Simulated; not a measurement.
# BaGe2CoO5, PBE: a self-consistent calculation at fixed positions

Program: an electronic-structure code (development build), plane waves with its own PAW datasets. The cell is a known structure type with other elements put in, at an estimated volume. It was generated, and needn't be a real material.

## Input

Lengths are in Å, energies in eV and positions fractional. Keys for the starting density, mixing and convergence are left out.

```yaml
crystal:
  lattice:
    - [0.0, 5.570359, 0.0]
    - [3.607571, 0.0, 0.0]
    - [1.803786, 2.78518, -5.530969]
  atoms:
    - { symbol: Ba, position: [0.0, 0.0, 0.0] }
    - { symbol: Ge, position: [0.7036, 0.2036, 0.5928] }
    - { symbol: Ge, position: [0.2964, 0.7964, 0.4072] }
    - { symbol: Co, position: [0.5, 0.5, 0.0] }
    - { symbol: O, position: [0.5, 0.0, 0.0] }
    - { symbol: O, position: [0.109, 0.351, 0.298] }
    - { symbol: O, position: [0.593, 0.351, 0.298] }
    - { symbol: O, position: [0.891, 0.649, 0.702] }
    - { symbol: O, position: [0.407, 0.649, 0.702] }
kpoints:
  mp_grid: { grid: [4, 5, 3], shift: [0.0, 0.0, 0.0] }
magnetization:
  spin_polarized: false
scf:
  occupations: { method: fermi_dirac }
  lower_state_search: "off"
hamiltonian:
  pseudopotentials: { kind: paw }
  xc: pbe
basis:
  ecutwfc: 420
```

## Result

- Free energy: -22501.1644 eV per cell, -2500.1294 eV per atom (its zero depends on the PAW datasets)
- Energy extrapolated to zero smearing: -22501.0904 eV per cell
- Valence electrons: 85
- k-points at the start of the run: 31
- Spin: not polarised

Electrons near each atom are the smooth valence density's integral over a sphere (radii in Å: Ba 1.40, Ge 1.40, Co 1.39, O 0.95). The spheres may overlap, only waves up to 11 Å⁻¹ are summed, and the values aren't ionic charges.

| Atom | Electrons |
|---|---|
| Ba 1 | 7.43 |
| Ge 2 | 12.68 |
| Ge 3 | 12.68 |
| Co 4 | 17.51 |
| O 5 | 5.77 |
| O 6 | 5.58 |
| O 7 | 5.58 |
| O 8 | 5.58 |
| O 9 | 5.58 |

Long-wave Fourier components of the smooth valence density, as its integral over the cell times exp(-iG·r), in electrons:

| h k l | d, Å | Re | Im |
|---|---|---|---|
| 0 0 1 | 5.531 | 0.95 | 0.00 |
| 1 0 0 | 4.975 | -21.3 | 0.00 |
| 1 0 1 | 4.975 | -21.3 | 0.00 |
| 0 1 1 | 3.430 | -9.79 | 0.00 |
| 0 1 0 | 3.430 | -9.79 | 0.00 |
| 1 0 2 | 3.075 | 2.19 | 0.00 |
| 1 0 -1 | 3.075 | 2.19 | 0.00 |
| 1 1 1 | 3.028 | -6.80 | 0.00 |
| 1 -1 0 | 3.028 | -6.80 | 0.00 |
| 2 0 1 | 2.785 | 20.5 | 0.00 |
| 0 0 2 | 2.765 | 12.4 | 0.00 |
| 1 1 0 | 2.656 | 24.9 | 0.00 |
| 1 1 2 | 2.656 | 24.9 | 0.00 |
| 1 -1 1 | 2.656 | 24.9 | 0.00 |

This state isn't known to be the ground state.
